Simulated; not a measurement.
# Hf2V4, r2SCAN: a self-consistent calculation at fixed positions

Program: an electronic-structure code (development build), plane waves with its own PAW datasets. The cell is a slab in vacuum. It was generated, and needn't be a real material.

## Input

Lengths are in Å, energies in eV and positions fractional. Keys for the starting density, mixing and convergence are left out.

```yaml
crystal:
  lattice:
    - [5.330867, 0.0, 0.0]
    - [2.634915, -4.635661, 0.0]
    - [0.0, 0.0, 13.009379]
  atoms:
    - { symbol: Hf, position: [0.314746, 0.278178, 0.310519] }
    - { symbol: Hf, position: [0.31361, 0.324084, 0.063939] }
    - { symbol: V, position: [0.843825, 0.757204, 0.175204] }
    - { symbol: V, position: [0.803722, 0.285765, 0.185117] }
    - { symbol: V, position: [0.639483, 0.643391, 0.024912] }
    - { symbol: V, position: [0.310219, 0.79672, 0.194258] }
kpoints:
  mp_grid: { grid: [4, 4, 1], shift: [0.0, 0.0, 0.0] }
magnetization:
  spin_polarized: false
scf:
  occupations: { method: fermi_dirac, width: 0.0431 }
  lower_state_search: "off"
hamiltonian:
  pseudopotentials: { kind: paw }
  xc: r2scan
basis:
  ecutwfc: 500
```

## Result

- Free energy: -43124.6137 eV per cell, -7187.4356 eV per atom (its zero depends on the PAW datasets)
- Energy extrapolated to zero smearing: -43124.5740 eV per cell
- Valence electrons: 104
- k-points at the start of the run: 10
- Spin: not polarised

Electrons near each atom are the smooth valence density's integral over a sphere (radii in Å: Hf 1.40, V 1.40). The spheres may overlap, only waves up to 11 Å⁻¹ are summed, and the values aren't ionic charges.

| Atom | Electrons |
|---|---|
| Hf 1 | 23.71 |
| Hf 2 | 23.77 |
| V 3 | 12.16 |
| V 4 | 12.05 |
| V 5 | 11.99 |
| V 6 | 12.05 |

Long-wave Fourier components of the smooth valence density, as its integral over the cell times exp(-iG·r), in electrons:

| h k l | d, Å | Re | Im |
|---|---|---|---|
| 0 0 1 | 13.009 | 41.5 | -70.3 |
| 0 0 2 | 6.505 | -13.7 | -30.1 |
| 0 1 0 | 4.636 | -18.7 | -21.4 |
| 1 0 0 | 4.635 | -17.9 | -22.2 |
| 1 1 0 | 4.608 | -24.9 | 11.8 |
| 0 1 1 | 4.367 | -29.1 | 9.40 |
| 0 1 -1 | 4.367 | 2.69 | -4.86 |
| 1 0 1 | 4.366 | -24.8 | 8.79 |
| 1 0 -1 | 4.366 | 8.33 | -5.86 |
| 1 1 1 | 4.344 | 3.97 | 12.8 |
| 1 1 -1 | 4.344 | -15.3 | -14.7 |
| 0 0 3 | 4.337 | 6.77 | -5.42 |
| 0 1 2 | 3.775 | -0.31 | 8.44 |
| 0 1 -2 | 3.775 | -19.8 | -2.49 |

This state isn't known to be the ground state.
